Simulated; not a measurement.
# Sb4Ir4, PBEsol with spin-orbit coupling: a self-consistent calculation at fixed positions

Program: an electronic-structure code (development build), plane waves with its own PAW datasets. The cell is a known structure type with other elements put in, at an estimated volume. It was generated, and needn't be a real material.

## Input

Lengths are in Å, energies in eV and positions fractional. Keys for the starting density, mixing and convergence are left out.

```yaml
crystal:
  lattice:
    - [0.0, 3.576253, 0.0]
    - [7.152506, 0.0, 0.0]
    - [1.788126, 1.788126, -6.116144]
  atoms:
    - { symbol: Sb, position: [0.0, 0.0, 0.0] }
    - { symbol: Sb, position: [0.0, 0.5, 0.0] }
    - { symbol: Sb, position: [0.75, 0.125, 0.5] }
    - { symbol: Sb, position: [0.75, 0.625, 0.5] }
    - { symbol: Ir, position: [0.5, 0.25, 0.0], spin: 1, spin_axis: [0.27018, 0.27018, -0.92412] }
    - { symbol: Ir, position: [0.5, 0.75, 0.0], spin: 1, spin_axis: [0.27018, 0.27018, -0.92412] }
    - { symbol: Ir, position: [0.25, 0.375, 0.5], spin: 1, spin_axis: [0.27018, 0.27018, -0.92412] }
    - { symbol: Ir, position: [0.25, 0.875, 0.5], spin: 1, spin_axis: [0.27018, 0.27018, -0.92412] }
kpoints:
  mp_grid: { grid: [5, 3, 3], shift: [0.5, 0.5, 0.0] }
magnetization:
  noncollinear: true
  spin_orbit: true
scf:
  occupations: { method: cold, width: 0.0175 }
hamiltonian:
  pseudopotentials: { kind: paw_fr }
  xc: pbesol
basis:
  ecutwfc: 420
```

## Result

- Free energy: -72956.5928 eV per cell, -9119.5741 eV per atom (its zero depends on the PAW datasets)
- Energy extrapolated to zero smearing: -72956.5927 eV per cell
- Valence electrons: 128
- k-points at the start of the run: 23
- Spin: spinor wavefunctions, with every site's spin moment under 0.01 μB

Electrons near each atom are the smooth valence density's integral over a sphere (radii in Å: Sb 1.40, Ir 1.40). The spheres may overlap, only waves up to 11 Å⁻¹ are summed, and the values aren't ionic charges.

| Atom | Electrons |
|---|---|
| Sb 1 | 13.42 |
| Sb 2 | 13.42 |
| Sb 3 | 13.42 |
| Sb 4 | 13.42 |
| Ir 5 | 16.18 |
| Ir 6 | 16.18 |
| Ir 7 | 16.18 |
| Ir 8 | 16.18 |

Long-wave Fourier components of the smooth valence density, as the integral over the cell of the density times exp(-iG·r), in electrons:

| h k l | d, Å | Re | Im |
|---|---|---|---|
| 0 2 0 | 3.433 | -3.02 | 3.02 |
| 1 0 0 | 3.433 | -3.03 | -3.03 |
| 0 2 1 | 3.433 | -3.02 | -3.02 |
| 1 0 1 | 3.433 | -3.03 | 3.03 |
| 0 0 2 | 3.058 | 76.8 | 0.00 |
| 0 2 -1 | 2.689 | -1.63 | -1.63 |
| 1 0 -1 | 2.689 | -1.62 | 1.62 |
| 0 2 2 | 2.689 | -1.63 | 1.63 |
| 1 0 2 | 2.689 | -1.62 | -1.62 |
| 1 2 0 | 2.337 | 57.1 | 0.00 |
| 1 -2 1 | 2.337 | 57.1 | 0.00 |
| 1 -2 -1 | 2.337 | 57.1 | 0.00 |
| 1 2 2 | 2.337 | 57.1 | 0.00 |
| 0 2 -2 | 2.019 | 0.46 | -0.46 |

This state isn't known to be the ground state.
